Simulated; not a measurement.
# Al15As16, PBE: a self-consistent calculation at fixed positions

Program: an electronic-structure code (development build), plane waves with its own PAW datasets. The cell is a crystal's, with a point defect. It was generated, and needn't be a real material.

## Input

Lengths are in Å, energies in eV and positions fractional. Keys for the starting density, mixing and convergence are left out.

```yaml
crystal:
  lattice:
    - [-5.74147238, 5.74147238, 5.74147238]
    - [5.74147238, -5.74147238, 5.74147238]
    - [5.74147238, 5.74147238, -5.74147238]
  atoms:
    - { symbol: Al, position: [0.0, 0.25, 0.75] }
    - { symbol: Al, position: [0.0, 0.5, 0.5] }
    - { symbol: Al, position: [0.0, 0.75, 0.25] }
    - { symbol: Al, position: [0.25, 0.0, 0.75] }
    - { symbol: Al, position: [0.25, 0.25, 0.5] }
    - { symbol: Al, position: [0.25, 0.5, 0.25] }
    - { symbol: Al, position: [0.25, 0.75, 0.0] }
    - { symbol: Al, position: [0.5, 0.0, 0.5] }
    - { symbol: Al, position: [0.5, 0.25, 0.25] }
    - { symbol: Al, position: [0.5, 0.5, 0.0] }
    - { symbol: Al, position: [0.5, 0.75, 0.75] }
    - { symbol: Al, position: [0.75, 0.0, 0.25] }
    - { symbol: Al, position: [0.75, 0.25, 0.0] }
    - { symbol: Al, position: [0.75, 0.5, 0.75] }
    - { symbol: Al, position: [0.75, 0.75, 0.5] }
    - { symbol: As, position: [0.25, 0.25, 0.25], spin: 0.75 }
    - { symbol: As, position: [0.25, 0.5, 0.0] }
    - { symbol: As, position: [0.25, 0.75, 0.75] }
    - { symbol: As, position: [0.25, 0.0, 0.5] }
    - { symbol: As, position: [0.5, 0.25, 0.0] }
    - { symbol: As, position: [0.5, 0.5, 0.75] }
    - { symbol: As, position: [0.5, 0.75, 0.5] }
    - { symbol: As, position: [0.5, 0.0, 0.25] }
    - { symbol: As, position: [0.75, 0.25, 0.75] }
    - { symbol: As, position: [0.75, 0.5, 0.5] }
    - { symbol: As, position: [0.75, 0.75, 0.25] }
    - { symbol: As, position: [0.75, 0.0, 0.0], spin: 0.75 }
    - { symbol: As, position: [0.0, 0.25, 0.5] }
    - { symbol: As, position: [0.0, 0.5, 0.25] }
    - { symbol: As, position: [0.0, 0.75, 0.0], spin: 0.75 }
    - { symbol: As, position: [0.0, 0.0, 0.75], spin: 0.75 }
kpoints:
  mp_grid: { grid: [3, 3, 3], shift: [0.5, 0.5, 0.5] }
magnetization:
  spin_polarized: true
scf:
  occupations: { method: gaussian, width: 0.0883 }
hamiltonian:
  pseudopotentials: { kind: paw }
  xc: pbe
basis:
  ecutwfc: 420
```

## Result

- Free energy: -85772.1830 eV per cell, -2766.8446 eV per atom (its zero depends on the PAW datasets)
- Energy extrapolated to zero smearing: -85772.1635 eV per cell
- Valence electrons: 285
- k-points at the start of the run: 4
- Spin: collinear

Electrons near each atom are the smooth valence density's integral over a sphere (radii in Å: Al 1.40, As 1.40). The spheres may overlap, only waves up to 11 Å⁻¹ are summed, and the values aren't ionic charges. The spin moments are the program's own, from other spheres that don't overlap.

| Atom | Electrons | Spin moment, μB |
|---|---|---|
| Al 1 | 2.12 | 0.00 |
| Al 2 | 2.13 | 0.00 |
| Al 3 | 2.12 | 0.00 |
| Al 4 | 2.12 | 0.00 |
| Al 5 | 2.12 | 0.00 |
| Al 6 | 2.12 | 0.00 |
| Al 7 | 2.12 | 0.00 |
| Al 8 | 2.13 | 0.00 |
| Al 9 | 2.12 | 0.00 |
| Al 10 | 2.13 | 0.00 |
| Al 11 | 2.12 | 0.00 |
| Al 12 | 2.12 | 0.00 |
| Al 13 | 2.12 | 0.00 |
| Al 14 | 2.12 | 0.00 |
| Al 15 | 2.12 | 0.00 |
| As 16 | 14.06 | 0.04 |
| As 17 | 14.26 | 0.00 |
| As 18 | 14.26 | 0.00 |
| As 19 | 14.26 | 0.00 |
| As 20 | 14.26 | 0.00 |
| As 21 | 14.26 | 0.00 |
| As 22 | 14.26 | 0.00 |
| As 23 | 14.26 | 0.00 |
| As 24 | 14.26 | 0.00 |
| As 25 | 14.26 | 0.00 |
| As 26 | 14.26 | 0.00 |
| As 27 | 14.06 | 0.04 |
| As 28 | 14.26 | 0.00 |
| As 29 | 14.26 | 0.00 |
| As 30 | 14.06 | 0.04 |
| As 31 | 14.06 | 0.04 |

Long-wave Fourier components of the smooth valence density, as its integral over the cell times exp(-iG·r), in electrons:

| h k l | d, Å | Re | Im |
|---|---|---|---|
| 0 0 1 | 8.120 | -2.31 | 0.00 |
| 0 1 0 | 8.120 | -2.31 | 0.00 |
| 0 1 -1 | 8.120 | -2.31 | 0.00 |
| 1 0 0 | 8.120 | -2.31 | 0.00 |
| 1 0 -1 | 8.120 | -2.31 | 0.00 |
| 1 -1 0 | 8.120 | -2.31 | 0.00 |
| 1 1 -1 | 5.742 | -1.86 | 0.00 |
| 1 -1 1 | 5.742 | -1.86 | 0.00 |
| 1 -1 -1 | 5.742 | -1.86 | 0.00 |
| 0 1 1 | 4.688 | -1.43 | -0.01 |
| 0 1 -2 | 4.688 | -1.43 | -0.01 |
| 0 2 -1 | 4.688 | -1.43 | 0.01 |
| 1 0 1 | 4.688 | -1.43 | -0.01 |
| 1 0 -2 | 4.688 | -1.43 | -0.01 |

This state isn't known to be the ground state.
